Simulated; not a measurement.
# MgVF5, PBE with spin-orbit coupling: a self-consistent calculation at fixed positions

Program: an electronic-structure code (development build), plane waves with its own PAW datasets. The cell is a known structure type with other elements put in, then strained and with its atoms displaced. It was generated, and needn't be a real material.

## Input

Lengths are in Å, energies in eV and positions fractional. Keys for the starting density, mixing and convergence are left out.

```yaml
crystal:
  lattice:
    - [0.010902, -0.016472, 3.484664]
    - [3.635783, -3.047537, 1.767747]
    - [3.637465, 3.062473, -1.745384]
  atoms:
    - { symbol: Mg, position: [0.017082, 0.002949, 0.993269] }
    - { symbol: V, position: [0.010653, 0.501282, 0.507842], spin: 2, spin_axis: [0.71813, 0.60461, -0.34458] }
    - { symbol: F, position: [0.9985, 0.732339, 0.743728] }
    - { symbol: F, position: [0.989692, 0.255862, 0.260478] }
    - { symbol: F, position: [0.515521, 0.500618, 0.513395] }
    - { symbol: F, position: [0.720427, 0.789234, 0.204947] }
    - { symbol: F, position: [0.292055, 0.215879, 0.795227] }
kpoints:
  mp_grid: { grid: [6, 4, 4], shift: [0.5, 0.0, 0.0] }
magnetization:
  noncollinear: true
  spin_orbit: true
scf:
  occupations: { method: methfessel_paxton, width: 0.1337 }
hamiltonian:
  pseudopotentials: { kind: paw_fr }
  xc: pbe
basis:
  ecutwfc: 420
```

## Result

- Free energy: -8883.4434 eV per cell, -1269.0633 eV per atom (its zero depends on the PAW datasets)
- Energy extrapolated to zero smearing: -8883.4405 eV per cell
- Valence electrons: 58
- k-points at the start of the run: 96
- Spin: spinor wavefunctions
- Total spin moment of the cell: about (2.0, 0.0, 0.0) μB

Electrons near each atom are the smooth valence density's integral over a sphere (radii in Å: Mg 1.40, V 1.40, F 0.96). The spheres may overlap, only waves up to 11 Å⁻¹ are summed, and the values aren't ionic charges. The spin moments are the program's own, under a smooth weight round each atom that overlaps its neighbours', so an atom can show some of a neighbour's spin and they needn't add up to the total.

| Atom | Electrons | Spin moment (x, y, z), μB |
|---|---|---|
| Mg 1 | 9.57 | 0.01, 0.00, 0.00 |
| V 2 | 15.70 | 1.64, 0.02, -0.01 |
| F 3 | 6.88 | 0.24, 0.00, 0.00 |
| F 4 | 6.83 | 0.18, 0.00, 0.00 |
| F 5 | 6.93 | 0.38, 0.00, 0.00 |
| F 6 | 6.82 | 0.18, 0.00, 0.00 |
| F 7 | 6.85 | 0.21, 0.00, 0.00 |

Long-wave Fourier components of the smooth valence density, as its integral over the cell times exp(-iG·r), in electrons:

| h k l | d, Å | Re | Im |
|---|---|---|---|
| 0 0 1 | 4.680 | -5.60 | 1.35 |
| 0 1 0 | 4.661 | -6.55 | -0.14 |
| 0 1 1 | 3.636 | 22.7 | -1.36 |
| 1 1 0 | 3.150 | -7.66 | -0.26 |
| 1 0 -1 | 3.135 | -8.02 | -0.59 |
| 0 1 -1 | 3.047 | 22.5 | 1.07 |
| 1 1 -1 | 3.037 | 17.7 | -0.17 |
| 1 0 0 | 3.013 | 18.4 | -0.27 |
| 0 0 2 | 2.340 | 0.56 | -0.67 |
| 1 2 0 | 2.335 | -2.97 | -1.86 |
| 0 2 0 | 2.331 | 0.26 | -0.80 |
| 1 1 1 | 2.329 | -3.32 | -0.95 |
| 1 0 -2 | 2.327 | -3.96 | -1.78 |
| 1 -1 -1 | 2.312 | -2.36 | -0.93 |

This state isn't known to be the ground state.
